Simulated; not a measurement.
# ZrAs, HSE06: a self-consistent calculation at fixed positions

Program: an electronic-structure code (development build), plane waves with its own PAW datasets. The cell is a known structure type with other elements put in, at an estimated volume. It was generated, and needn't be a real material.

## Input

Lengths are in Å, energies in eV and positions fractional. Keys for the starting density, mixing and convergence are left out.

```yaml
crystal:
  lattice:
    - [0.0, 2.68526, 2.68526]
    - [2.68526, 0.0, 2.68526]
    - [2.68526, 2.68526, 0.0]
  atoms:
    - { symbol: Zr, position: [0.0, 0.0, 0.0] }
    - { symbol: As, position: [0.5, 0.5, 0.5] }
kpoints:
  mp_grid: { grid: [4, 4, 4], shift: [0, 0, 0] }
magnetization:
  spin_polarized: false
scf:
  occupations: { method: fermi_dirac }
hamiltonian:
  pseudopotentials: { kind: paw }
  xc: hse06
basis:
  ecutwfc: 420
```

## Result

The hybrid ran on the mesh above. Its free energy and density were then corrected to a 6×6×6 mesh, by adding the change that a PBE run showed between the two meshes.

- Free energy: -9045.7981 eV per cell, -4522.8990 eV per atom (its zero depends on the PAW datasets)
- Valence electrons: 27
- k-points at the start of the run: 8
- Spin: not polarised

Electrons near each atom are the smooth valence density's integral over a sphere (radii in Å: Zr 1.40, As 1.40). The spheres may overlap, only waves up to 11 Å⁻¹ are summed, and the values aren't ionic charges.

| Atom | Electrons |
|---|---|
| Zr 1 | 10.08 |
| As 2 | 14.54 |

Long-wave Fourier components of the smooth valence density, as the integral over the cell of the density times exp(-iG·r), in electrons:

| h k l | d, Å | Re | Im |
|---|---|---|---|
| 0 1 0 | 3.101 | -4.25 | 0.00 |
| 1 0 0 | 3.101 | -4.25 | 0.00 |
| 0 0 1 | 3.101 | -4.25 | 0.00 |
| 1 1 1 | 3.101 | -4.25 | 0.00 |
| 0 1 1 | 2.685 | 14.4 | 0.00 |
| 1 0 1 | 2.685 | 14.4 | 0.00 |
| 1 1 0 | 2.685 | 14.4 | 0.00 |
| 0 1 -1 | 1.899 | 9.56 | 0.00 |
| 1 0 -1 | 1.899 | 9.56 | 0.00 |
| 1 1 2 | 1.899 | 9.56 | 0.00 |
| 1 2 1 | 1.899 | 9.56 | 0.00 |
| 1 -1 0 | 1.899 | 9.56 | 0.00 |
| 2 1 1 | 1.899 | 9.56 | 0.00 |
| 0 1 2 | 1.619 | -3.69 | 0.00 |

This state isn't known to be the ground state.
